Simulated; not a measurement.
# F8Li4Cs4, PBE: a self-consistent calculation at fixed positions

Program: an electronic-structure code (development build), plane waves with its own PAW datasets. The cell is a slab in vacuum. It was generated, and needn't be a real material.

## Input

Lengths are in Å, energies in eV and positions fractional. Keys for the starting density, mixing and convergence are left out.

```yaml
crystal:
  lattice:
    - [8.386953, 0.0, 0.0]
    - [-0.025192, -6.494929, 0.0]
    - [0.0, 0.0, 22.03940452]
  atoms:
    - { symbol: F, position: [0.747475, 0.708018, 0.40195832] }
    - { symbol: F, position: [0.234655, 0.675238, 0.56795066] }
    - { symbol: Li, position: [0.629034, 0.013444, 0.59679748] }
    - { symbol: Li, position: [0.857981, 0.770143, 0.47651135] }
    - { symbol: Li, position: [0.34794, 0.873043, 0.61432715] }
    - { symbol: Li, position: [0.135011, 0.64365, 0.49534224] }
    - { symbol: Cs, position: [0.93441, 0.234215, 0.40581085] }
    - { symbol: Cs, position: [0.564205, 0.461359, 0.52377562] }
    - { symbol: Cs, position: [0.070818, 0.209726, 0.56602702] }
    - { symbol: Cs, position: [0.419684, 0.938996, 0.44313782] }
    - { symbol: F, position: [0.740631, 0.978581, 0.52004889] }
    - { symbol: F, position: [0.232995, 0.417124, 0.45017393] }
    - { symbol: F, position: [0.576088, 0.282604, 0.38567285] }
    - { symbol: F, position: [0.926201, 0.540681, 0.512334] }
    - { symbol: F, position: [0.406271, 0.106847, 0.58516191] }
    - { symbol: F, position: [0.077598, 0.849424, 0.45826752] }
kpoints:
  mp_grid: { grid: [2, 3, 1], shift: [0.0, 0.5, 0.0] }
magnetization:
  spin_polarized: false
scf:
  occupations: { method: fermi_dirac }
  lower_state_search: "off"
hamiltonian:
  pseudopotentials: { kind: paw }
  xc: pbe
efield:
  axis: 3
  dipole_correction: true
  amplitude: -0.045
basis:
  ecutwfc: 420
```

## Result

- Free energy: -29984.3032 eV per cell, -1874.0189 eV per atom (its zero depends on the PAW datasets)
- Energy extrapolated to zero smearing: -29984.1995 eV per cell
- Valence electrons: 104
- k-points at the start of the run: 4
- Spin: not polarised

Electrons near each atom are the smooth valence density's integral over a sphere (radii in Å: F 0.96, Li 1.40, Cs 1.40). The spheres may overlap, only waves up to 11 Å⁻¹ are summed, and the values aren't ionic charges.

| Atom | Electrons |
|---|---|
| F 1 | 6.61 |
| F 2 | 6.69 |
| Li 3 | 2.82 |
| Li 4 | 3.94 |
| Li 5 | 3.59 |
| Li 6 | 4.82 |
| Cs 7 | 6.68 |
| Cs 8 | 6.68 |
| Cs 9 | 6.69 |
| Cs 10 | 6.68 |
| F 11 | 6.67 |
| F 12 | 6.65 |
| F 13 | 6.56 |
| F 14 | 6.72 |
| F 15 | 6.71 |
| F 16 | 6.73 |

Long-wave Fourier components of the smooth valence density, as its integral over the cell times exp(-iG·r), in electrons:

| h k l | d, Å | Re | Im |
|---|---|---|---|
| 0 0 1 | 22.039 | -93.4 | -5.07 |
| 0 0 2 | 11.020 | 65.9 | 7.36 |
| 1 0 0 | 8.387 | 1.58 | -1.82 |
| 1 0 1 | 7.838 | 5.67 | 0.35 |
| 1 0 -1 | 7.838 | -11.9 | 4.16 |
| 0 0 3 | 7.346 | -32.0 | -5.55 |
| 1 0 2 | 6.674 | -6.13 | 0.62 |
| 1 0 -2 | 6.674 | 19.9 | -6.52 |
| 0 1 0 | 6.495 | 2.01 | 0.16 |
| 0 1 1 | 6.230 | -2.31 | 2.32 |
| 0 1 -1 | 6.230 | 0.43 | -6.07 |
| 0 1 2 | 5.595 | -0.84 | -0.24 |
| 0 1 -2 | 5.595 | -2.76 | 12.3 |
| 1 0 3 | 5.526 | -0.51 | -2.31 |

This state isn't known to be the ground state.
